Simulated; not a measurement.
# Rh3SiLu, r2SCAN: a self-consistent calculation at fixed positions

Program: an electronic-structure code (development build), plane waves with its own PAW datasets. The cell is a known structure type with other elements put in, at an estimated volume. It was generated, and needn't be a real material.

## Input

Lengths are in Å, energies in eV and positions fractional. Keys for the starting density, mixing and convergence are left out.

```yaml
crystal:
  lattice:
    - [4.32357693, 0.0, 0.0]
    - [0.0, 4.32357693, 0.0]
    - [0.0, 0.0, 4.32357693]
  atoms:
    - { symbol: Rh, position: [0.0, 0.5, 0.5] }
    - { symbol: Rh, position: [0.5, 0.0, 0.5] }
    - { symbol: Rh, position: [0.5, 0.5, 0.0] }
    - { symbol: Si, position: [0.5, 0.5, 0.5] }
    - { symbol: Lu, position: [0.0, 0.0, 0.0] }
kpoints:
  mp_grid: { grid: [4, 4, 4], shift: [0.0, 0.0, 0.0] }
magnetization:
  spin_polarized: false
scf:
  occupations: { method: cold, width: 0.2021 }
  lower_state_search: "off"
hamiltonian:
  pseudopotentials: { kind: paw }
  xc: r2scan
basis:
  ecutwfc: 500
```

## Result

- Free energy: -34631.7588 eV per cell, -6926.3518 eV per atom (its zero depends on the PAW datasets)
- Energy extrapolated to zero smearing: -34631.7672 eV per cell
- Valence electrons: 80
- k-points at the start of the run: 10
- Spin: not polarised

Electrons near each atom are the smooth valence density's integral over a sphere (radii in Å: Rh 1.40, Si 1.40, Lu 1.40). The spheres may overlap, only waves up to 11 Å⁻¹ are summed, and the values aren't ionic charges.

| Atom | Electrons |
|---|---|
| Rh 1 | 16.62 |
| Rh 2 | 16.62 |
| Rh 3 | 16.62 |
| Si 4 | 5.55 |
| Lu 5 | 22.78 |

Long-wave Fourier components of the smooth valence density, as its integral over the cell times exp(-iG·r), in electrons:

| h k l | d, Å | Re | Im |
|---|---|---|---|
| 0 0 1 | 4.324 | 4.63 | 0.00 |
| 0 1 0 | 4.324 | 4.63 | 0.00 |
| 1 0 0 | 4.324 | 4.63 | 0.00 |
| 0 1 1 | 3.057 | 7.51 | 0.00 |
| 0 1 -1 | 3.057 | 7.51 | 0.00 |
| 1 0 1 | 3.057 | 7.51 | 0.00 |
| 1 0 -1 | 3.057 | 7.51 | 0.00 |
| 1 1 0 | 3.057 | 7.51 | 0.00 |
| 1 -1 0 | 3.057 | 7.51 | 0.00 |
| 1 1 1 | 2.496 | 41.5 | 0.00 |
| 1 1 -1 | 2.496 | 41.5 | 0.00 |
| 1 -1 1 | 2.496 | 41.5 | 0.00 |
| 1 -1 -1 | 2.496 | 41.5 | 0.00 |
| 0 0 2 | 2.162 | 36.1 | 0.00 |

This state isn't known to be the ground state.
